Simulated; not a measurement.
# Na2Sc2Se4S, a composed functional: a self-consistent calculation at fixed positions

Program: an electronic-structure code (development build), plane waves with its own PAW datasets. The cell is a crystal's, with a point defect. It was generated, and needn't be a real material.

## Input

Lengths are in Å, energies in eV and positions fractional. Keys for the starting density, mixing and convergence are left out.

```yaml
crystal:
  lattice:
    - [6.215971, 3.524271, -0.031481]
    - [-2.14753, 3.65511, -0.089654]
    - [0.089, -2.567687, 7.338323]
  atoms:
    - { symbol: Na, position: [0.999703, 0.028688, 0.991427] }
    - { symbol: Na, position: [0.528113, 0.502374, 0.997919] }
    - { symbol: Sc, position: [0.249403, 0.761681, 0.496794] }
    - { symbol: Sc, position: [0.73178, 0.250922, 0.484579] }
    - { symbol: Se, position: [0.141937, 0.359693, 0.720993] }
    - { symbol: Se, position: [0.613594, 0.846289, 0.732921] }
    - { symbol: Se, position: [0.370361, 0.140364, 0.285632] }
    - { symbol: Se, position: [0.866274, 0.637665, 0.277632] }
    - { symbol: S, position: [0.200164, 0.527208, 0.173419] }
kpoints:
  mp_grid: { grid: [3, 5, 3], shift: [0.5, 0.5, 0.5] }
magnetization:
  spin_polarized: false
scf:
  occupations: { method: methfessel_paxton, width: 0.0452 }
  lower_state_search: "off"
hamiltonian:
  pseudopotentials: { kind: paw }
  xc: { exchange: r2scan, correlation: pbe }
basis:
  ecutwfc: 500
```

## Result

- Free energy: -30085.6879 eV per cell, -3342.8542 eV per atom (its zero depends on the PAW datasets)
- Energy extrapolated to zero smearing: -30085.6879 eV per cell
- Valence electrons: 110
- k-points at the start of the run: 23
- Spin: not polarised

Electrons near each atom are the smooth valence density's integral over a sphere (radii in Å: Na 1.40, Sc 1.40, Se 1.40, S 1.32). The spheres may overlap, only waves up to 11 Å⁻¹ are summed, and the values aren't ionic charges.

| Atom | Electrons |
|---|---|
| Na 1 | 8.31 |
| Na 2 | 8.20 |
| Sc 3 | 9.40 |
| Sc 4 | 9.15 |
| Se 5 | 15.05 |
| Se 6 | 15.04 |
| Se 7 | 15.16 |
| Se 8 | 15.09 |
| S 9 | 5.48 |

Long-wave Fourier components of the smooth valence density, as its integral over the cell times exp(-iG·r), in electrons:

| h k l | d, Å | Re | Im |
|---|---|---|---|
| 0 0 1 | 7.283 | -10.4 | -4.73 |
| 1 0 0 | 7.040 | -1.46 | -5.10 |
| 1 0 -1 | 5.557 | 3.03 | 3.56 |
| 1 0 1 | 4.679 | 0.60 | -1.44 |
| 0 1 -1 | 4.115 | -1.40 | -3.08 |
| 0 1 0 | 4.021 | -4.51 | 0.01 |
| 0 0 2 | 3.642 | -19.5 | 2.29 |
| 1 -1 0 | 3.599 | 5.29 | 1.86 |
| 1 1 -1 | 3.594 | 0.74 | -1.41 |
| 2 0 0 | 3.520 | -5.74 | -5.81 |
| 1 -1 1 | 3.513 | -18.5 | 7.52 |
| 1 0 -2 | 3.486 | 4.98 | 5.18 |
| 2 0 -1 | 3.405 | -17.8 | -7.63 |
| 1 1 0 | 3.393 | -19.9 | -0.98 |

This state isn't known to be the ground state.
